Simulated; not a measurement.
# S2SiTi2, HSE06: a self-consistent calculation at fixed positions

Program: an electronic-structure code (development build), plane waves with its own PAW datasets. The cell is a known structure type with other elements put in, at an estimated volume. It was generated, and needn't be a real material.

## Input

Lengths are in Å, energies in eV and positions fractional. Keys for the starting density, mixing and convergence are left out.

```yaml
crystal:
  lattice:
    - [0.0, 3.60429149, 0.0]
    - [3.60429149, 0.0, 0.0]
    - [1.80214575, 1.80214575, -6.24127267]
  atoms:
    - { symbol: S, position: [0.3474, 0.3474, 0.3052] }
    - { symbol: S, position: [0.6526, 0.6526, 0.6948] }
    - { symbol: Si, position: [0.0, 0.0, 0.0] }
    - { symbol: Ti, position: [0.75, 0.25, 0.5], spin: 1.0 }
    - { symbol: Ti, position: [0.25, 0.75, 0.5], spin: 1.0 }
kpoints:
  mp_grid: { grid: [3, 3, 2], shift: [0, 0, 0] }
magnetization:
  spin_polarized: true
scf:
  occupations: { method: fermi_dirac }
hamiltonian:
  pseudopotentials: { kind: paw }
  xc: hse06
basis:
  ecutwfc: 420
```

## Result

The hybrid ran on the mesh above. Its free energy and density were then corrected to a 5×5×3 mesh, by adding the change that a PBE run showed between the two meshes.

- Free energy: -7438.3993 eV per cell, -1487.6799 eV per atom (its zero depends on the PAW datasets)
- Valence electrons: 40
- k-points at the start of the run: 8
- Spin: collinear, with every site's spin moment under 0.01 μB

Electrons near each atom are the smooth valence density's integral over a sphere (radii in Å: S 1.32, Si 1.40, Ti 1.40). The spheres may overlap, only waves up to 11 Å⁻¹ are summed, and the values aren't ionic charges.

| Atom | Electrons |
|---|---|
| S 1 | 6.04 |
| S 2 | 6.04 |
| Si 3 | 2.59 |
| Ti 4 | 12.23 |
| Ti 5 | 12.23 |

Long-wave Fourier components of the smooth valence density, as its integral over the cell times exp(-iG·r), in electrons:

| h k l | d, Å | Re | Im |
|---|---|---|---|
| 0 0 1 | 6.241 | -21.5 | 0.00 |
| 0 1 0 | 3.463 | -2.36 | 0.00 |
| 0 1 1 | 3.463 | -2.36 | 0.00 |
| 1 0 0 | 3.463 | -2.36 | 0.00 |
| 1 0 1 | 3.463 | -2.36 | 0.00 |
| 0 0 2 | 3.121 | 12.2 | 0.00 |
| 0 1 2 | 2.724 | 4.95 | 0.00 |
| 0 1 -1 | 2.724 | 4.94 | 0.00 |
| 1 0 2 | 2.724 | 4.95 | 0.00 |
| 1 0 -1 | 2.724 | 4.94 | 0.00 |
| 1 1 1 | 2.549 | -8.33 | 0.00 |
| 1 -1 0 | 2.549 | -8.28 | 0.00 |
| 1 1 2 | 2.360 | 10.9 | 0.00 |
| 1 1 0 | 2.360 | 10.9 | 0.00 |

This state isn't known to be the ground state. A hybrid can settle in a wrong state on a partly filled d or f shell, so these values are doubtful.
